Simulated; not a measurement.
# Se8Sb2Mn6, PBE: a self-consistent calculation at fixed positions

Program: an electronic-structure code (development build), plane waves with its own PAW datasets. The cell is a known structure type with other elements put in, then strained and with its atoms displaced. It was generated, and needn't be a real material.

## Input

Lengths are in Å, energies in eV and positions fractional. Keys for the starting density, mixing and convergence are left out.

```yaml
crystal:
  lattice:
    - [5.115688, 2.953103, 4.076184]
    - [-5.114778, 2.94968, 4.077522]
    - [-0.002509, -5.897553, 4.073064]
  atoms:
    - { symbol: Se, position: [0.832365, 0.81966, 0.835972] }
    - { symbol: Se, position: [0.296373, 0.30816, 0.347057] }
    - { symbol: Sb, position: [0.005263, 0.987837, 0.004787] }
    - { symbol: Sb, position: [0.480013, 0.510385, 0.502179] }
    - { symbol: Mn, position: [0.506578, 0.52283, 0.032844] }
    - { symbol: Mn, position: [0.996684, 0.477603, 0.53773] }
    - { symbol: Mn, position: [0.518998, 0.005608, 0.47034] }
    - { symbol: Mn, position: [0.478434, 0.984716, 0.958294] }
    - { symbol: Mn, position: [0.016349, 0.99453, 0.55419] }
    - { symbol: Mn, position: [0.950662, 0.501347, 0.026411] }
    - { symbol: Se, position: [0.174941, 0.806445, 0.166408] }
    - { symbol: Se, position: [0.161805, 0.221122, 0.843326] }
    - { symbol: Se, position: [0.80694, 0.179784, 0.198227] }
    - { symbol: Se, position: [0.667907, 0.347299, 0.706636] }
    - { symbol: Se, position: [0.325694, 0.696923, 0.678819] }
    - { symbol: Se, position: [0.718211, 0.709175, 0.312546] }
kpoints:
  mp_grid: { grid: [3, 3, 3], shift: [0.0, 0.0, 0.5] }
magnetization:
  spin_polarized: false
scf:
  occupations: { method: fermi_dirac }
  lower_state_search: "off"
hamiltonian:
  pseudopotentials: { kind: paw }
  xc: pbe
basis:
  ecutwfc: 420
```

## Result

- Free energy: -80088.0895 eV per cell, -5005.5056 eV per atom (its zero depends on the PAW datasets)
- Energy extrapolated to zero smearing: -80087.2420 eV per cell
- Valence electrons: 248
- k-points at the start of the run: 14
- Spin: not polarised

Electrons near each atom are the smooth valence density's integral over a sphere (radii in Å: Se 1.40, Sb 1.40, Mn 1.40). The spheres may overlap, only waves up to 11 Å⁻¹ are summed, and the values aren't ionic charges.

| Atom | Electrons |
|---|---|
| Se 1 | 15.44 |
| Se 2 | 15.18 |
| Sb 3 | 14.10 |
| Sb 4 | 13.80 |
| Mn 5 | 13.81 |
| Mn 6 | 13.81 |
| Mn 7 | 13.81 |
| Mn 8 | 13.79 |
| Mn 9 | 13.84 |
| Mn 10 | 13.88 |
| Se 11 | 15.28 |
| Se 12 | 15.08 |
| Se 13 | 14.96 |
| Se 14 | 15.07 |
| Se 15 | 15.25 |
| Se 16 | 14.88 |

Long-wave Fourier components of the smooth valence density, as its integral over the cell times exp(-iG·r), in electrons:

| h k l | d, Å | Re | Im |
|---|---|---|---|
| 1 0 0 | 7.175 | 5.35 | 2.41 |
| 0 1 0 | 7.174 | -1.79 | 5.05 |
| 0 0 1 | 7.166 | 3.88 | 3.55 |
| 1 -1 0 | 5.115 | 18.0 | 0.00 |
| 1 0 -1 | 5.112 | 14.8 | 3.48 |
| 0 1 -1 | 5.109 | 14.3 | 6.71 |
| 1 1 0 | 5.032 | 12.2 | -5.15 |
| 0 1 1 | 5.031 | 16.5 | 5.65 |
| 1 0 1 | 5.029 | 22.9 | 7.37 |
| 1 -1 -1 | 4.165 | -0.34 | -8.96 |
| 1 -1 1 | 4.162 | 0.69 | -7.17 |
| 1 1 -1 | 4.162 | -1.69 | -12.3 |
| 1 1 1 | 4.076 | 8.73 | -2.28 |
| 2 0 0 | 3.587 | 23.1 | 5.17 |

This state isn't known to be the ground state.
